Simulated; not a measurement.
# PGe, PBE with spin-orbit coupling: a self-consistent calculation at fixed positions

Program: an electronic-structure code (development build), plane waves with its own PAW datasets. The cell is a known structure type with other elements put in, at an estimated volume, with no exact symmetry. It was generated, and needn't be a real material.

## Input

Lengths are in Å, energies in eV and positions fractional. Keys for the starting density, mixing and convergence are left out.

```yaml
crystal:
  lattice:
    - [0.01112107, 2.64762795, 2.6151423]
    - [2.60858146, 0.02200271, 2.60426066]
    - [2.62357288, 2.65173774, 0.00701027]
  atoms:
    - { symbol: P, position: [0.24931, 0.251849, 0.241409] }
    - { symbol: Ge, position: [0.987771, 0.032623, 0.970295] }
kpoints:
  mp_grid: { grid: [6, 6, 6], shift: [0.5, 0.5, 0.0] }
magnetization:
  noncollinear: true
  spin_orbit: true
scf:
  occupations: { method: fermi_dirac }
hamiltonian:
  pseudopotentials: { kind: paw_fr }
  xc: pbe
basis:
  ecutwfc: 420
```

## Result

- Free energy: -5049.6973 eV per cell, -2524.8487 eV per atom (its zero depends on the PAW datasets)
- Energy extrapolated to zero smearing: -5049.6748 eV per cell
- Valence electrons: 19
- k-points at the start of the run: 108
- Spin: spinor wavefunctions, with every site's spin moment under 0.01 μB

Electrons near each atom are the smooth valence density's integral over a sphere (radii in Å: P 1.39, Ge 1.40). The spheres may overlap, only waves up to 11 Å⁻¹ are summed, and the values aren't ionic charges.

| Atom | Electrons |
|---|---|
| P 1 | 4.95 |
| Ge 2 | 13.53 |

Long-wave Fourier components of the smooth valence density, as its integral over the cell times exp(-iG·r), in electrons:

| h k l | d, Å | Re | Im |
|---|---|---|---|
| 1 1 1 | 3.039 | 9.62 | 2.40 |
| 0 0 1 | 3.028 | 9.62 | -0.02 |
| 1 0 0 | 3.022 | 9.65 | -1.07 |
| 0 1 0 | 3.005 | 9.44 | -3.76 |
| 1 0 1 | 2.639 | 7.35 | 2.26 |
| 0 1 1 | 2.610 | 7.64 | -0.22 |
| 1 1 0 | 2.606 | 7.56 | -1.13 |
| 1 1 2 | 1.865 | 6.86 | 1.69 |
| 2 1 1 | 1.861 | 6.96 | 0.93 |
| 0 1 -1 | 1.848 | 6.45 | -2.62 |
| 1 -1 0 | 1.847 | 6.71 | 1.90 |
| 1 0 -1 | 1.846 | 6.90 | -0.75 |
| 1 2 1 | 1.843 | 6.86 | -0.99 |
| 2 1 2 | 1.595 | 5.57 | 2.05 |

This state isn't known to be the ground state.
